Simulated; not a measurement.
# Na3Cd2, PBE: a self-consistent calculation at fixed positions

Program: an electronic-structure code (development build), plane waves with its own PAW datasets. The cell is a known structure type with other elements put in, at an estimated volume. It was generated, and needn't be a real material.

## Input

Lengths are in Å, energies in eV and positions fractional. Keys for the starting density, mixing and convergence are left out.

```yaml
crystal:
  lattice:
    - [8.243468, 0.0, 0.0]
    - [0.0, 6.838093, 0.0]
    - [0.0, 0.0, 5.558573]
  atoms:
    - { symbol: Na, position: [0.5, 0.0, 0.0] }
    - { symbol: Cd, position: [0.5, 0.5, 0.5] }
    - { symbol: Na, position: [0.0, 0.0, 0.5] }
    - { symbol: Cd, position: [0.5, 0.0, 0.5] }
    - { symbol: Na, position: [0.0, 0.0, 0.0] }
kpoints:
  mp_grid: { grid: [3, 3, 3], shift: [0.5, 0.0, 0.5] }
magnetization:
  spin_polarized: false
scf:
  occupations: { method: fermi_dirac, width: 0.035 }
  lower_state_search: "off"
hamiltonian:
  pseudopotentials: { kind: paw }
  xc: pbe
basis:
  ecutwfc: 420
```

## Result

- Free energy: -20965.6740 eV per cell, -4193.1348 eV per atom (its zero depends on the PAW datasets)
- Energy extrapolated to zero smearing: -20965.6622 eV per cell
- Valence electrons: 67
- k-points at the start of the run: 8
- Spin: not polarised

Electrons near each atom are the smooth valence density's integral over a sphere (radii in Å: Na 1.40, Cd 1.40). The spheres may overlap, only waves up to 11 Å⁻¹ are summed, and the values aren't ionic charges.

| Atom | Electrons |
|---|---|
| Na 1 | 8.26 |
| Cd 2 | 18.59 |
| Na 3 | 8.24 |
| Cd 4 | 18.66 |
| Na 5 | 8.25 |

Long-wave Fourier components of the smooth valence density, as its integral over the cell times exp(-iG·r), in electrons:

| h k l | d, Å | Re | Im |
|---|---|---|---|
| 1 0 0 | 8.243 | -29.2 | 0.00 |
| 0 1 0 | 6.838 | 24.7 | 0.00 |
| 0 0 1 | 5.559 | -27.3 | 0.00 |
| 1 1 0 | 5.263 | 7.85 | 0.00 |
| 1 -1 0 | 5.263 | 7.85 | 0.00 |
| 1 0 1 | 4.609 | 25.7 | 0.00 |
| 1 0 -1 | 4.609 | 25.7 | 0.00 |
| 0 1 1 | 4.313 | 7.42 | 0.00 |
| 0 1 -1 | 4.313 | 7.42 | 0.00 |
| 2 0 0 | 4.122 | 53.9 | 0.00 |
| 1 1 1 | 3.822 | -7.20 | 0.00 |
| 1 1 -1 | 3.822 | -7.20 | 0.00 |
| 1 -1 1 | 3.822 | -7.20 | 0.00 |
| 1 -1 -1 | 3.822 | -7.20 | 0.00 |

This state isn't known to be the ground state.
